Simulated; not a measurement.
# Bi2V2O8, RPBE: a self-consistent calculation at fixed positions

Program: an electronic-structure code (development build), plane waves with its own PAW datasets. The cell is strained, with displaced atoms. It was generated, and needn't be a real material.

## Input

Lengths are in Å, energies in eV and positions fractional. Keys for the starting density, mixing and convergence are left out.

```yaml
crystal:
  lattice:
    - [-0.023503, 5.331129, -0.019602]
    - [5.289456, -0.023503, 0.00785]
    - [2.624038, 2.676133, -6.017299]
  atoms:
    - { symbol: Bi, position: [0.894124, 0.648165, 0.756749] }
    - { symbol: Bi, position: [0.144903, 0.397924, 0.237153] }
    - { symbol: V, position: [0.371411, 0.114241, 0.746263] }
    - { symbol: V, position: [0.638476, 0.865612, 0.24574] }
    - { symbol: O, position: [0.710836, 0.346447, 0.579739] }
    - { symbol: O, position: [0.852784, 0.702395, 0.080241] }
    - { symbol: O, position: [0.182212, 0.037507, 0.570469] }
    - { symbol: O, position: [0.557736, 0.235663, 0.091698] }
    - { symbol: O, position: [0.262445, 0.720728, 0.398676] }
    - { symbol: O, position: [0.167131, 0.281736, 0.934341] }
    - { symbol: O, position: [0.786175, 0.92218, 0.443191] }
    - { symbol: O, position: [0.404704, 0.813583, 0.927975] }
kpoints:
  mp_grid: { grid: [4, 4, 3], shift: [0.5, 0.0, 0.5] }
magnetization:
  spin_polarized: false
scf:
  occupations: { method: fermi_dirac, width: 0.0118 }
  lower_state_search: "off"
hamiltonian:
  pseudopotentials: { kind: paw }
  xc: rpbe
basis:
  ecutwfc: 420
```

## Result

- Free energy: -35211.7384 eV per cell, -2934.3115 eV per atom (its zero depends on the PAW datasets)
- Energy extrapolated to zero smearing: -35211.7384 eV per cell
- Valence electrons: 104
- k-points at the start of the run: 24
- Spin: not polarised

Electrons near each atom are the smooth valence density's integral over a sphere (radii in Å: Bi 1.40, V 1.40, O 0.95). The spheres may overlap, only waves up to 11 Å⁻¹ are summed, and the values aren't ionic charges.

| Atom | Electrons |
|---|---|
| Bi 1 | 12.53 |
| Bi 2 | 12.46 |
| V 3 | 13.28 |
| V 4 | 12.87 |
| O 5 | 5.57 |
| O 6 | 5.68 |
| O 7 | 5.62 |
| O 8 | 5.56 |
| O 9 | 5.58 |
| O 10 | 5.59 |
| O 11 | 5.54 |
| O 12 | 5.70 |

Long-wave Fourier components of the smooth valence density, as its integral over the cell times exp(-iG·r), in electrons:

| h k l | d, Å | Re | Im |
|---|---|---|---|
| 0 0 1 | 6.011 | 1.54 | -1.24 |
| 1 0 1 | 4.887 | 0.73 | -0.54 |
| 1 0 0 | 4.860 | -0.27 | -2.75 |
| 0 1 0 | 4.847 | 5.20 | 4.68 |
| 0 1 1 | 4.836 | -1.44 | 1.97 |
| 1 -1 0 | 3.771 | -0.55 | -5.42 |
| 1 1 1 | 3.738 | -3.05 | 1.30 |
| 1 0 2 | 3.215 | 10.3 | 1.54 |
| 1 -1 1 | 3.205 | 33.5 | 0.68 |
| 0 1 -1 | 3.199 | -11.5 | -4.58 |
| 1 0 -1 | 3.192 | -8.16 | -3.51 |
| 0 1 2 | 3.190 | -7.87 | -0.07 |
| 1 -1 -1 | 3.184 | -30.8 | 1.38 |
| 1 1 2 | 3.179 | 33.6 | -4.47 |

This state isn't known to be the ground state.
